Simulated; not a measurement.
# O2Cl2Ti2, CAM-B3LYP: a self-consistent calculation at fixed positions

Program: an electronic-structure code (development build), plane waves with its own PAW datasets. The cell is strained, with displaced atoms. It was generated, and needn't be a real material.

## Input

Lengths are in Å, energies in eV and positions fractional. Keys for the starting density, mixing and convergence are left out.

```yaml
crystal:
  lattice:
    - [3.720289, 0.010836, 0.016595]
    - [0.00962, 3.350536, -0.01491]
    - [0.035263, -0.035688, 7.879752]
  atoms:
    - { symbol: O, position: [0.742449, 0.742097, 0.950102] }
    - { symbol: O, position: [0.242303, 0.250803, 0.052261] }
    - { symbol: Cl, position: [0.257276, 0.243454, 0.669278] }
    - { symbol: Cl, position: [0.738848, 0.742865, 0.325199] }
    - { symbol: Ti, position: [0.255276, 0.76447, 0.885214], spin: 1.0 }
    - { symbol: Ti, position: [0.736187, 0.248516, 0.128553], spin: 1.0 }
kpoints:
  mp_grid: { grid: [5, 5, 3], shift: [0, 0, 0] }
magnetization:
  spin_polarized: true
scf:
  occupations: { method: fermi_dirac }
hamiltonian:
  pseudopotentials: { kind: paw }
  xc: cam_b3lyp
basis:
  ecutwfc: 420
```

## Result

- Free energy: -8329.3134 eV per cell, -1388.2189 eV per atom (its zero depends on the PAW datasets)
- Energy extrapolated to zero smearing: -8329.3134 eV per cell
- Valence electrons: 50
- k-points at the start of the run: 38
- Spin: collinear
- Total spin moment of the cell: about 2.0 μB

Electrons near each atom are the smooth valence density's integral over a sphere (radii in Å: O 0.95, Cl 1.28, Ti 1.40). The spheres may overlap, only waves up to 11 Å⁻¹ are summed, and the values aren't ionic charges. The spin moments are the program's own, from other spheres that don't overlap.

| Atom | Electrons | Spin moment, μB |
|---|---|---|
| O 1 | 5.86 | 0.00 |
| O 2 | 5.86 | 0.01 |
| Cl 3 | 6.33 | 0.01 |
| Cl 4 | 6.39 | 0.01 |
| Ti 5 | 11.45 | 0.67 |
| Ti 6 | 11.45 | 0.69 |

Long-wave Fourier components of the smooth valence density, as its integral over the cell times exp(-iG·r), in electrons:

| h k l | d, Å | Re | Im |
|---|---|---|---|
| 0 0 1 | 7.879 | 20.6 | -0.82 |
| 0 0 2 | 3.940 | 3.71 | -0.42 |
| 1 0 0 | 3.720 | -1.53 | -0.02 |
| 1 0 1 | 3.376 | 14.6 | -0.07 |
| 1 0 -1 | 3.352 | -15.4 | -0.58 |
| 0 1 0 | 3.350 | 0.50 | -0.04 |
| 0 1 -1 | 3.093 | 6.78 | -0.06 |
| 0 1 1 | 3.073 | -6.16 | 1.17 |
| 1 0 2 | 2.717 | 3.48 | -1.22 |
| 1 0 -2 | 2.693 | -3.08 | -1.32 |
| 0 0 3 | 2.626 | 1.95 | 1.31 |
| 0 1 -2 | 2.564 | 21.7 | 0.79 |
| 0 1 2 | 2.541 | -21.7 | 1.19 |
| 1 1 0 | 2.497 | -0.72 | -1.04 |

This state isn't known to be the ground state. A hybrid can settle in a wrong state on a partly filled d or f shell, so these values are doubtful.
